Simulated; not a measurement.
# Sn3Rh3Tm3, PBE: a self-consistent calculation at fixed positions

Program: an electronic-structure code (development build), plane waves with its own PAW datasets. The cell is strained, with displaced atoms. It was generated, and needn't be a real material.

## Input

Lengths are in Å, energies in eV and positions fractional. Keys for the starting density, mixing and convergence are left out.

```yaml
crystal:
  lattice:
    - [3.730267, 6.468102, -0.055928]
    - [-3.58893, 6.386501, -0.114698]
    - [0.028773, -0.04823, 3.783321]
  atoms:
    - { symbol: Sn, position: [0.737462, 0.272388, 0.479051], spin: 0.0 }
    - { symbol: Sn, position: [0.273917, 0.004768, 0.50608], spin: 0.0 }
    - { symbol: Sn, position: [0.007325, 0.709966, 0.505482], spin: 0.0 }
    - { symbol: Rh, position: [0.342087, 0.325325, 0.499279], spin: 1.0 }
    - { symbol: Rh, position: [0.688222, 0.638274, 0.493588], spin: 1.0 }
    - { symbol: Tm, position: [0.412862, 0.5709, 0.021829], spin: 2.0 }
    - { symbol: Tm, position: [0.589794, 0.01721, 0.99067], spin: 2.0 }
    - { symbol: Tm, position: [0.003826, 0.424617, 0.009203], spin: 2.0 }
    - { symbol: Rh, position: [0.004993, 0.988605, 0.000401], spin: 1.0 }
kpoints:
  mp_grid: { grid: [3, 3, 5], shift: [0.5, 0.5, 0.0] }
magnetization:
  spin_polarized: true
scf:
  occupations: { method: fermi_dirac }
hamiltonian:
  pseudopotentials: { kind: paw }
  xc: pbe
basis:
  ecutwfc: 420
```

## Result

- Free energy: -76021.9247 eV per cell, -8446.8805 eV per atom (its zero depends on the PAW datasets)
- Energy extrapolated to zero smearing: -76021.5650 eV per cell
- Valence electrons: 162
- k-points at the start of the run: 23
- Spin: collinear
- Total spin moment of the cell: about 4.5 μB

Electrons near each atom are the smooth valence density's integral over a sphere (radii in Å: Sn 1.40, Rh 1.40, Tm 1.40). The spheres may overlap, only waves up to 11 Å⁻¹ are summed, and the values aren't ionic charges. The spin moments are the program's own, from other spheres that don't overlap.

| Atom | Electrons | Spin moment, μB |
|---|---|---|
| Sn 1 | 12.54 | 0.00 |
| Sn 2 | 12.41 | 0.00 |
| Sn 3 | 12.52 | 0.00 |
| Rh 4 | 16.50 | 0.04 |
| Rh 5 | 16.44 | 0.05 |
| Tm 6 | 21.01 | 1.44 |
| Tm 7 | 20.99 | 1.45 |
| Tm 8 | 21.08 | 1.45 |
| Rh 9 | 16.34 | 0.01 |

Long-wave Fourier components of the smooth valence density, as its integral over the cell times exp(-iG·r), in electrons:

| h k l | d, Å | Re | Im |
|---|---|---|---|
| 1 1 0 | 6.425 | -6.19 | 5.54 |
| 1 0 0 | 6.421 | -3.98 | 0.22 |
| 0 1 0 | 6.298 | -10.7 | -4.22 |
| 0 0 1 | 3.782 | 11.1 | -3.60 |
| 2 1 0 | 3.733 | 2.51 | -14.1 |
| 1 2 0 | 3.661 | 6.15 | 14.0 |
| 1 -1 0 | 3.659 | 1.82 | 3.57 |
| 1 1 -1 | 3.297 | 7.05 | 9.26 |
| 0 1 -1 | 3.281 | 6.34 | -4.15 |
| 1 0 1 | 3.260 | 4.20 | -0.40 |
| 1 0 -1 | 3.257 | 3.86 | -1.73 |
| 1 1 1 | 3.222 | 4.54 | 2.79 |
| 2 2 0 | 3.212 | 21.5 | -0.84 |
| 2 0 0 | 3.210 | 21.3 | 1.13 |

This state isn't known to be the ground state. An open f shell has many self-consistent states, and a run often ends in a higher one.
